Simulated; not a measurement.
# Hg2C4F6, r2SCAN with spin-orbit coupling: a self-consistent calculation at fixed positions

Program: an electronic-structure code (development build), plane waves with its own PAW datasets. The cell is a crystal's, with a point defect. It was generated, and needn't be a real material.

## Input

Lengths are in Å, energies in eV and positions fractional. Keys for the starting density, mixing and convergence are left out.

```yaml
crystal:
  lattice:
    - [5.408246, -0.020019, 0.001014]
    - [-1.867947, 6.010368, 0.001831]
    - [-2.29788, -2.550149, 6.060581]
  atoms:
    - { symbol: Hg, position: [0.020447, 0.004249, 0.004099] }
    - { symbol: C, position: [0.205049, 0.134585, 0.801693] }
    - { symbol: C, position: [0.786761, 0.869806, 0.196361] }
    - { symbol: F, position: [0.402745, 0.016707, 0.737926] }
    - { symbol: F, position: [0.620798, 0.982714, 0.259011] }
    - { symbol: C, position: [0.189328, 0.329827, 0.732971] }
    - { symbol: C, position: [0.800035, 0.676497, 0.270502] }
    - { symbol: F, position: [0.328354, 0.403834, 0.616418] }
    - { symbol: F, position: [0.670288, 0.594169, 0.387131] }
    - { symbol: F, position: [0.027762, 0.461643, 0.784818] }
    - { symbol: F, position: [0.964049, 0.535031, 0.216388] }
    - { symbol: Hg, position: [0.559806, 0.937654, 0.51986] }
kpoints:
  mp_grid: { grid: [4, 3, 3], shift: [0.5, 0.5, 0.0] }
magnetization:
  noncollinear: true
  spin_orbit: true
scf:
  occupations: { method: fermi_dirac, width: 0.0858 }
hamiltonian:
  pseudopotentials: { kind: paw_fr }
  xc: r2scan
basis:
  ecutwfc: 500
```

## Result

- Free energy: -33456.0291 eV per cell, -2788.0024 eV per atom (its zero depends on the PAW datasets)
- Energy extrapolated to zero smearing: -33456.0286 eV per cell
- Valence electrons: 98
- k-points at the start of the run: 18
- Spin: spinor wavefunctions, with every site's spin moment under 0.01 μB

Electrons near each atom are the smooth valence density's integral over a sphere (radii in Å: Hg 1.40, C 1.06, F 0.96). The spheres may overlap, only waves up to 11 Å⁻¹ are summed, and the values aren't ionic charges.

| Atom | Electrons |
|---|---|
| Hg 1 | 18.55 |
| C 2 | 3.96 |
| C 3 | 4.25 |
| F 4 | 6.75 |
| F 5 | 6.86 |
| C 6 | 4.74 |
| C 7 | 4.65 |
| F 8 | 6.82 |
| F 9 | 6.85 |
| F 10 | 6.74 |
| F 11 | 6.70 |
| Hg 12 | 18.86 |

Long-wave Fourier components of the smooth valence density, as its integral over the cell times exp(-iG·r), in electrons:

| h k l | d, Å | Re | Im |
|---|---|---|---|
| 0 0 1 | 6.062 | -6.38 | 1.98 |
| 0 1 0 | 5.532 | 24.1 | 5.90 |
| 0 1 -1 | 5.219 | -10.8 | -8.39 |
| 1 0 -1 | 4.847 | 11.2 | -5.42 |
| 1 0 0 | 4.639 | 1.17 | 4.93 |
| 1 -1 0 | 4.637 | 4.84 | 10.5 |
| 1 -1 -1 | 3.899 | 19.8 | -9.20 |
| 1 -1 1 | 3.499 | 13.0 | -13.2 |
| 0 1 1 | 3.470 | 21.5 | -4.59 |
| 1 1 -1 | 3.436 | 23.4 | 0.72 |
| 1 0 -2 | 3.278 | 2.90 | -0.43 |
| 0 1 -2 | 3.241 | 24.9 | 8.93 |
| 1 0 1 | 3.089 | 54.1 | -8.41 |
| 0 0 2 | 3.031 | -1.72 | -3.92 |

This state isn't known to be the ground state.
